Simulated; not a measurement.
# Nb3In6, HSE06: a self-consistent calculation at fixed positions

Program: an electronic-structure code (development build), plane waves with its own PAW datasets. The cell is a known structure type with other elements put in, at an estimated volume. It was generated, and needn't be a real material.

## Input

Lengths are in Å, energies in eV and positions fractional. Keys for the starting density, mixing and convergence are left out.

```yaml
crystal:
  lattice:
    - [2.69508, 4.668013, 0.0]
    - [-2.69508, 4.668013, 0.0]
    - [0.0, 0.0, 7.360184]
  atoms:
    - { symbol: Nb, position: [0.5, 0.5, 0.5] }
    - { symbol: Nb, position: [0.5, 0.0, 0.83333] }
    - { symbol: Nb, position: [0.0, 0.5, 0.16667] }
    - { symbol: In, position: [0.16667, 0.16667, 0.5] }
    - { symbol: In, position: [0.83333, 0.33334, 0.83333] }
    - { symbol: In, position: [0.66666, 0.16667, 0.16667] }
    - { symbol: In, position: [0.83333, 0.83333, 0.5] }
    - { symbol: In, position: [0.16667, 0.66666, 0.83333] }
    - { symbol: In, position: [0.33334, 0.83333, 0.16667] }
kpoints:
  mp_grid: { grid: [2, 2, 2], shift: [0, 0, 0] }
magnetization:
  spin_polarized: false
scf:
  occupations: { method: gaussian, width: 0.0152 }
hamiltonian:
  pseudopotentials: { kind: paw }
  xc: hse06
basis:
  ecutwfc: 420
```

## Result

The hybrid ran on the mesh above. Its free energy and density were then corrected to a 4×4×3 mesh, by adding the change that a PBE run showed between the two meshes.

- Free energy: -47271.0595 eV per cell, -5252.3399 eV per atom (its zero depends on the PAW datasets)
- Valence electrons: 117
- k-points at the start of the run: 4
- Spin: not polarised

Electrons near each atom are the smooth valence density's integral over a sphere (radii in Å: Nb 1.40, In 1.40). The spheres may overlap, only waves up to 11 Å⁻¹ are summed, and the values aren't ionic charges.

| Atom | Electrons |
|---|---|
| Nb 1 | 11.13 |
| Nb 2 | 11.13 |
| Nb 3 | 11.13 |
| In 4 | 11.63 |
| In 5 | 11.63 |
| In 6 | 11.63 |
| In 7 | 11.63 |
| In 8 | 11.63 |
| In 9 | 11.63 |

Long-wave Fourier components of the smooth valence density, as its integral over the cell times exp(-iG·r), in electrons:

| h k l | d, Å | Re | Im |
|---|---|---|---|
| 1 1 0 | 4.668 | 0.36 | 0.00 |
| 0 1 0 | 4.668 | 0.36 | 0.00 |
| 1 0 0 | 4.668 | 0.36 | 0.00 |
| 1 1 1 | 3.942 | 1.14 | 0.00 |
| 1 1 -1 | 3.942 | 1.14 | 0.00 |
| 0 1 1 | 3.942 | -0.57 | -0.99 |
| 0 1 -1 | 3.942 | -0.57 | 0.99 |
| 1 0 1 | 3.942 | -0.57 | 0.99 |
| 1 0 -1 | 3.942 | -0.57 | -0.99 |
| 0 1 2 | 2.890 | 0.96 | -1.66 |
| 0 1 -2 | 2.890 | 0.96 | 1.66 |
| 1 0 2 | 2.890 | 0.96 | 1.66 |
| 1 0 -2 | 2.890 | 0.96 | -1.66 |
| 1 1 2 | 2.890 | -1.91 | 0.00 |

This state isn't known to be the ground state.
